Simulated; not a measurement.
# Cr4Rb8F24Al, r2SCAN: a self-consistent calculation at fixed positions

Program: an electronic-structure code (development build), plane waves with its own PAW datasets. The cell is a crystal's, with a point defect. It was generated, and needn't be a real material.

## Input

Lengths are in Å, energies in eV and positions fractional. Keys for the starting density, mixing and convergence are left out.

```yaml
crystal:
  lattice:
    - [-4.343225, -0.007373, 4.360113]
    - [4.299151, -8.633391, 4.330785]
    - [4.277372, 8.596866, 4.279515]
  atoms:
    - { symbol: Cr, position: [0.999177, 0.975993, 0.990286] }
    - { symbol: Cr, position: [0.994425, 0.496961, 0.486144] }
    - { symbol: Cr, position: [0.468832, 0.99348, 0.505471] }
    - { symbol: Cr, position: [0.516263, 0.480993, 0.001981] }
    - { symbol: Rb, position: [0.98351, 0.1095, 0.364808] }
    - { symbol: Rb, position: [0.999594, 0.626478, 0.874686] }
    - { symbol: Rb, position: [0.509868, 0.114529, 0.87155] }
    - { symbol: Rb, position: [0.506026, 0.621849, 0.381161] }
    - { symbol: Rb, position: [0.018948, 0.387921, 0.137013] }
    - { symbol: Rb, position: [0.002903, 0.869909, 0.623628] }
    - { symbol: Rb, position: [0.484965, 0.371443, 0.62834] }
    - { symbol: Rb, position: [0.521068, 0.875109, 0.134391] }
    - { symbol: F, position: [0.276842, 0.095575, 0.596822] }
    - { symbol: F, position: [0.254183, 0.606449, 0.110158] }
    - { symbol: F, position: [0.808836, 0.09962, 0.100561] }
    - { symbol: F, position: [0.80841, 0.590925, 0.594734] }
    - { symbol: F, position: [0.003969, 0.398299, 0.599892] }
    - { symbol: F, position: [0.004754, 0.9024, 0.112401] }
    - { symbol: F, position: [0.501249, 0.390172, 0.114057] }
    - { symbol: F, position: [0.479516, 0.89415, 0.589023] }
    - { symbol: F, position: [0.209113, 0.398897, 0.400869] }
    - { symbol: F, position: [0.196258, 0.904188, 0.903043] }
    - { symbol: F, position: [0.70529, 0.395744, 0.891372] }
    - { symbol: F, position: [0.677891, 0.895072, 0.391168] }
    - { symbol: F, position: [0.004594, 0.09983, 0.896461] }
    - { symbol: F, position: [0.991944, 0.598285, 0.405622] }
    - { symbol: F, position: [0.522442, 0.10039, 0.384697] }
    - { symbol: F, position: [0.471491, 0.609599, 0.886087] }
    - { symbol: F, position: [0.198871, 0.09551, 0.102037] }
    - { symbol: F, position: [0.217505, 0.591875, 0.603033] }
    - { symbol: F, position: [0.678374, 0.094499, 0.593319] }
    - { symbol: F, position: [0.702954, 0.606914, 0.095035] }
    - { symbol: F, position: [0.285701, 0.390078, 0.89065] }
    - { symbol: F, position: [0.273636, 0.911317, 0.397526] }
    - { symbol: F, position: [0.783501, 0.388514, 0.395418] }
    - { symbol: F, position: [0.785679, 0.901831, 0.908723] }
    - { symbol: Al, position: [0.472139, 0.749746, 0.743555] }
kpoints:
  mp_grid: { grid: [3, 2, 2], shift: [0.5, 0.0, 0.5] }
magnetization:
  spin_polarized: false
scf:
  occupations: { method: fermi_dirac, width: 0.0511 }
  lower_state_search: "off"
hamiltonian:
  pseudopotentials: { kind: paw }
  xc: r2scan
basis:
  ecutwfc: 500
```

## Result

- Free energy: -59752.7029 eV per cell, -1614.9379 eV per atom (its zero depends on the PAW datasets)
- Energy extrapolated to zero smearing: -59752.3646 eV per cell
- Valence electrons: 299
- k-points at the start of the run: 6
- Spin: not polarised

Electrons near each atom are the smooth valence density's integral over a sphere (radii in Å: Cr 1.40, Rb 1.40, F 0.96, Al 1.40). The spheres may overlap, only waves up to 11 Å⁻¹ are summed, and the values aren't ionic charges.

| Atom | Electrons |
|---|---|
| Cr 1 | 17.44 |
| Cr 2 | 17.19 |
| Cr 3 | 17.44 |
| Cr 4 | 15.25 |
| Rb 5 | 7.46 |
| Rb 6 | 7.45 |
| Rb 7 | 7.45 |
| Rb 8 | 7.45 |
| Rb 9 | 7.45 |
| Rb 10 | 7.45 |
| Rb 11 | 7.45 |
| Rb 12 | 7.45 |
| F 13 | 6.83 |
| F 14 | 6.69 |
| F 15 | 6.75 |
| F 16 | 6.84 |
| F 17 | 6.76 |
| F 18 | 6.81 |
| F 19 | 6.76 |
| F 20 | 6.93 |
| F 21 | 6.79 |
| F 22 | 6.96 |
| F 23 | 6.81 |
| F 24 | 6.77 |
| F 25 | 6.74 |
| F 26 | 6.92 |
| F 27 | 6.72 |
| F 28 | 6.70 |
| F 29 | 6.75 |
| F 30 | 6.76 |
| F 31 | 6.80 |
| F 32 | 6.76 |
| F 33 | 6.72 |
| F 34 | 6.83 |
| F 35 | 6.76 |
| F 36 | 6.88 |
| Al 37 | 1.58 |

Long-wave Fourier components of the smooth valence density, as its integral over the cell times exp(-iG·r), in electrons:

| h k l | d, Å | Re | Im |
|---|---|---|---|
| 0 1 0 | 9.959 | 1.96 | 3.24 |
| 0 0 1 | 9.903 | -2.13 | -0.61 |
| 0 1 -1 | 8.615 | 4.30 | 1.15 |
| 1 0 0 | 6.154 | 0.38 | -3.23 |
| 0 1 1 | 6.076 | 0.49 | -0.05 |
| 1 1 0 | 5.246 | -0.72 | 0.23 |
| 1 0 1 | 5.231 | 7.33 | 0.54 |
| 1 -1 0 | 5.225 | -2.53 | -3.44 |
| 1 0 -1 | 5.223 | -0.22 | 6.20 |
| 0 2 -1 | 5.205 | -4.35 | 5.91 |
| 0 1 -2 | 5.181 | 0.43 | 0.96 |
| 1 1 -1 | 5.013 | 83.5 | 5.75 |
| 1 -1 1 | 5.002 | 86.8 | 0.31 |
| 0 2 0 | 4.980 | 92.8 | 8.13 |

This state isn't known to be the ground state.
